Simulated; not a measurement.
# N2Ca4F3, PBEsol: a self-consistent calculation at fixed positions

Program: an electronic-structure code (development build), plane waves with its own PAW datasets. The cell is a known structure type with other elements put in, then strained and with its atoms displaced. It was generated, and needn't be a real material.

## Input

Lengths are in Å, energies in eV and positions fractional. Keys for the starting density, mixing and convergence are left out.

```yaml
crystal:
  lattice:
    - [0.004224, 3.509522, -0.12049]
    - [6.018012, -1.747652, 0.103198]
    - [0.098396, 1.995014, -7.275611]
  atoms:
    - { symbol: "N", position: [0.239526, 0.923764, 0.370919] }
    - { symbol: "N", position: [0.777835, 0.04321, 0.63051] }
    - { symbol: Ca, position: [0.321954, 0.732497, 0.133744] }
    - { symbol: Ca, position: [0.702838, 0.329008, 0.858673] }
    - { symbol: F, position: [0.361622, 0.538159, 0.797347] }
    - { symbol: F, position: [0.613047, 0.470275, 0.217536] }
    - { symbol: F, position: [0.080592, 0.997977, 0.979437] }
    - { symbol: Ca, position: [0.190756, 0.896935, 0.644926] }
    - { symbol: Ca, position: [0.904919, 0.143577, 0.351646] }
kpoints:
  mp_grid: { grid: [6, 3, 3], shift: [0.0, 0.5, 0.5] }
magnetization:
  spin_polarized: false
scf:
  occupations: { method: fermi_dirac }
  lower_state_search: "off"
hamiltonian:
  pseudopotentials: { kind: paw }
  xc: pbesol
basis:
  ecutwfc: 420
```

## Result

- Free energy: -10340.8113 eV per cell, -1148.9790 eV per atom (its zero depends on the PAW datasets)
- Energy extrapolated to zero smearing: -10340.7406 eV per cell
- Valence electrons: 71
- k-points at the start of the run: 28
- Spin: not polarised

Electrons near each atom are the smooth valence density's integral over a sphere (radii in Å: N 1.02, Ca 1.40, F 0.96). The spheres may overlap, only waves up to 11 Å⁻¹ are summed, and the values aren't ionic charges.

| Atom | Electrons |
|---|---|
| N 1 | 4.85 |
| N 2 | 4.88 |
| Ca 3 | 8.69 |
| Ca 4 | 8.58 |
| F 5 | 6.70 |
| F 6 | 6.66 |
| F 7 | 6.66 |
| Ca 8 | 9.48 |
| Ca 9 | 8.97 |

Long-wave Fourier components of the smooth valence density, as its integral over the cell times exp(-iG·r), in electrons:

| h k l | d, Å | Re | Im |
|---|---|---|---|
| 0 0 1 | 7.203 | 3.89 | 0.89 |
| 0 1 0 | 6.020 | 9.74 | 0.86 |
| 0 1 1 | 4.633 | -9.61 | 1.46 |
| 0 1 -1 | 4.606 | -13.8 | 0.99 |
| 0 0 2 | 3.602 | -10.9 | 2.31 |
| 1 0 1 | 3.327 | -3.48 | -1.83 |
| 1 -1 1 | 3.321 | 3.35 | -3.72 |
| 1 0 0 | 3.230 | 0.55 | -5.43 |
| 1 -1 0 | 3.230 | -1.34 | -2.73 |
| 0 1 2 | 3.099 | 27.4 | -2.06 |
| 0 1 -2 | 3.083 | -1.79 | 3.65 |
| 0 2 0 | 3.010 | 12.2 | 4.13 |
| 1 0 2 | 2.847 | 2.96 | 1.19 |
| 1 -1 2 | 2.840 | 0.14 | 0.26 |

This state isn't known to be the ground state.
